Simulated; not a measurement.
# Y2Si4, r2SCAN: a self-consistent calculation at fixed positions

Program: an electronic-structure code (development build), plane waves with its own PAW datasets. The cell is strained, with displaced atoms. It was generated, and needn't be a real material.

## Input

Lengths are in Å, energies in eV and positions fractional. Keys for the starting density, mixing and convergence are left out.

```yaml
crystal:
  lattice:
    - [3.829732, -0.017633, -4.173083]
    - [-1.920094, 3.315315, 0.009291]
    - [3.841443, 0.01232, 4.183916]
  atoms:
    - { symbol: "Y", position: [0.019446, 0.02895, 0.029234] }
    - { symbol: "Y", position: [0.491283, 0.951672, 0.491455] }
    - { symbol: Si, position: [0.422546, 0.671784, 0.936001] }
    - { symbol: Si, position: [0.894634, 0.514369, 0.382541] }
    - { symbol: Si, position: [0.074376, 0.280976, 0.579983] }
    - { symbol: Si, position: [0.603171, 0.347249, 0.097589] }
kpoints:
  mp_grid: { grid: [4, 5, 4], shift: [0.5, 0.5, 0.0] }
magnetization:
  spin_polarized: false
scf:
  occupations: { method: cold, width: 0.0642 }
  lower_state_search: "off"
hamiltonian:
  pseudopotentials: { kind: paw }
  xc: r2scan
basis:
  ecutwfc: 500
```

## Result

- Free energy: -10276.6698 eV per cell, -1712.7783 eV per atom (its zero depends on the PAW datasets)
- Energy extrapolated to zero smearing: -10276.6698 eV per cell
- Valence electrons: 38
- k-points at the start of the run: 40
- Spin: not polarised

Electrons near each atom are the smooth valence density's integral over a sphere (radii in Å: Y 1.40, Si 1.40). The spheres may overlap, only waves up to 11 Å⁻¹ are summed, and the values aren't ionic charges.

| Atom | Electrons |
|---|---|
| Y 1 | 9.05 |
| Y 2 | 8.98 |
| Si 3 | 3.86 |
| Si 4 | 4.26 |
| Si 5 | 3.86 |
| Si 6 | 4.19 |

Long-wave Fourier components of the smooth valence density, as its integral over the cell times exp(-iG·r), in electrons:

| h k l | d, Å | Re | Im |
|---|---|---|---|
| 0 0 1 | 5.212 | 0.20 | -3.03 |
| 1 0 0 | 5.181 | -0.01 | -0.64 |
| 1 0 -1 | 4.178 | 5.87 | 0.44 |
| 1 -1 0 | 3.489 | -0.67 | 2.38 |
| 0 1 -1 | 3.476 | 0.71 | -1.18 |
| 1 -1 1 | 3.322 | 9.28 | -1.24 |
| 1 0 1 | 3.318 | 9.04 | -1.13 |
| 0 1 0 | 3.314 | 8.07 | -0.59 |
| 0 0 2 | 2.606 | 9.44 | -1.16 |
| 1 -1 -1 | 2.606 | 9.90 | -0.90 |
| 2 -1 0 | 2.602 | 9.65 | -1.34 |
| 0 1 -2 | 2.599 | 9.58 | 1.94 |
| 2 0 0 | 2.591 | 9.52 | -0.55 |
| 1 1 -1 | 2.587 | 9.99 | 1.34 |

This state isn't known to be the ground state.
